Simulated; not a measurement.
# PbPd2Y, a composed functional: a self-consistent calculation at fixed positions

Program: an electronic-structure code (development build), plane waves with its own PAW datasets. The cell is strained, with displaced atoms. It was generated, and needn't be a real material.

## Input

Lengths are in Å, energies in eV and positions fractional. Keys for the starting density, mixing and convergence are left out.

```yaml
crystal:
  lattice:
    - [-0.01881, 3.289965, 3.350977]
    - [3.393376, -0.01824, 3.350407]
    - [3.404665, 3.300684, -0.029529]
  atoms:
    - { symbol: Pb, position: [0.992637, 0.980645, 0.023642], spin: 0.0 }
    - { symbol: Pd, position: [0.262948, 0.227615, 0.214754], spin: 1.0 }
    - { symbol: Pd, position: [0.74055, 0.720881, 0.786567], spin: 1.0 }
    - { symbol: "Y", position: [0.506077, 0.49386, 0.478855], spin: 0.0 }
kpoints:
  mp_grid: { grid: [3, 3, 3], shift: [0, 0, 0] }
magnetization:
  spin_polarized: true
scf:
  occupations: { method: fermi_dirac, width: 0.0546 }
hamiltonian:
  pseudopotentials: { kind: paw }
  xc:
    exchange: pbe
    correlation: pbe
    exx: { coeff: 0.153, omega: 0.24 }
basis:
  ecutwfc: 420
```

## Result

The hybrid ran on the mesh above. Its free energy and density were then corrected to a 5×5×5 mesh, by adding the change that a PBE run showed between the two meshes.

- Free energy: -29710.3917 eV per cell, -7427.5979 eV per atom (its zero depends on the PAW datasets)
- Valence electrons: 61
- k-points at the start of the run: 14
- Spin: collinear, with every site's spin moment under 0.01 μB

Electrons near each atom are the smooth valence density's integral over a sphere (radii in Å: Pb 1.40, Pd 1.40, Y 1.40). The spheres may overlap, only waves up to 11 Å⁻¹ are summed, and the values aren't ionic charges.

| Atom | Electrons |
|---|---|
| Pb 1 | 12.22 |
| Pd 2 | 17.43 |
| Pd 3 | 17.42 |
| Y 4 | 8.97 |

Long-wave Fourier components of the smooth valence density, as the integral over the cell of the density times exp(-iG·r), in electrons:

| h k l | d, Å | Re | Im |
|---|---|---|---|
| 0 0 1 | 3.898 | 8.84 | -2.32 |
| 0 1 0 | 3.881 | 2.01 | 0.80 |
| 1 0 0 | 3.881 | 0.70 | 0.71 |
| 1 1 1 | 3.853 | -0.95 | -1.24 |
| 0 1 1 | 3.408 | -10.4 | -3.15 |
| 1 1 0 | 3.365 | -10.9 | -2.42 |
| 1 0 1 | 3.304 | -10.9 | 0.09 |
| 1 0 -1 | 2.405 | 27.5 | 0.32 |
| 1 2 1 | 2.384 | 27.1 | 7.11 |
| 1 -1 0 | 2.375 | 27.7 | -3.93 |
| 1 1 2 | 2.370 | 26.4 | 2.75 |
| 0 1 -1 | 2.368 | 26.9 | 4.12 |
| 2 1 1 | 2.348 | 27.4 | 3.20 |
| 0 1 2 | 2.052 | -4.79 | -2.64 |

This state isn't known to be the ground state.
